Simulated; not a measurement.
# In2Ag2Br2F2, a composed functional: a self-consistent calculation at fixed positions

Program: an electronic-structure code (development build), plane waves with its own PAW datasets. The cell is a known structure type with other elements put in, at an estimated volume. It was generated, and needn't be a real material.

## Input

Lengths are in Å, energies in eV and positions fractional. Keys for the starting density, mixing and convergence are left out.

```yaml
crystal:
  lattice:
    - [3.911052, 0.0, 0.0]
    - [0.0, 3.911052, 0.0]
    - [0.0, 0.0, 10.875494]
  atoms:
    - { symbol: In, position: [0.25, 0.25, 0.8912] }
    - { symbol: In, position: [0.75, 0.75, 0.1088] }
    - { symbol: Ag, position: [0.25, 0.25, 0.3447] }
    - { symbol: Ag, position: [0.75, 0.75, 0.6553] }
    - { symbol: Br, position: [0.25, 0.25, 0.596] }
    - { symbol: Br, position: [0.75, 0.75, 0.404] }
    - { symbol: F, position: [0.75, 0.25, 0.0] }
    - { symbol: F, position: [0.25, 0.75, 0.0] }
kpoints:
  mp_grid: { grid: [3, 3, 1], shift: [0, 0, 0] }
magnetization:
  spin_polarized: false
scf:
  occupations: { method: fermi_dirac, width: 0.0255 }
hamiltonian:
  pseudopotentials: { kind: paw }
  xc: { preset: r2scan0, exx: 0.311 }
basis:
  ecutwfc: 500
```

## Result

The hybrid ran on the mesh above. Its free energy and density were then corrected to a 5×5×2 mesh, by adding the change that an r2SCAN run showed between the two meshes.

- Free energy: -33633.9133 eV per cell, -4204.2392 eV per atom (its zero depends on the PAW datasets)
- Valence electrons: 92
- k-points at the start of the run: 3
- Spin: not polarised

Electrons near each atom are the smooth valence density's integral over a sphere (radii in Å: In 1.40, Ag 1.40, Br 1.40, F 0.96). The spheres may overlap, only waves up to 11 Å⁻¹ are summed, and the values aren't ionic charges.

| Atom | Electrons |
|---|---|
| In 1 | 11.38 |
| In 2 | 11.38 |
| Ag 3 | 17.90 |
| Ag 4 | 17.90 |
| Br 5 | 6.18 |
| Br 6 | 6.18 |
| F 7 | 6.81 |
| F 8 | 6.81 |

Long-wave Fourier components of the smooth valence density, as its integral over the cell times exp(-iG·r), in electrons:

| h k l | d, Å | Re | Im |
|---|---|---|---|
| 0 0 1 | 10.876 | 1.41 | 0.00 |
| 0 0 2 | 5.438 | 8.68 | 0.00 |
| 0 1 1 | 3.680 | -8.01 | 0.00 |
| 0 1 -1 | 3.680 | 8.01 | 0.00 |
| 1 0 1 | 3.680 | -8.01 | 0.00 |
| 1 0 -1 | 3.680 | 8.01 | 0.00 |
| 0 0 3 | 3.625 | 33.3 | 0.00 |
| 0 1 2 | 3.175 | 34.2 | 0.00 |
| 0 1 -2 | 3.175 | -34.2 | 0.00 |
| 1 0 2 | 3.175 | 34.2 | 0.00 |
| 1 0 -2 | 3.175 | -34.2 | 0.00 |
| 1 1 0 | 2.765 | -32.3 | 0.00 |
| 1 -1 0 | 2.765 | 32.3 | 0.00 |
| 0 0 4 | 2.719 | -22.9 | 0.00 |

This state isn't known to be the ground state.
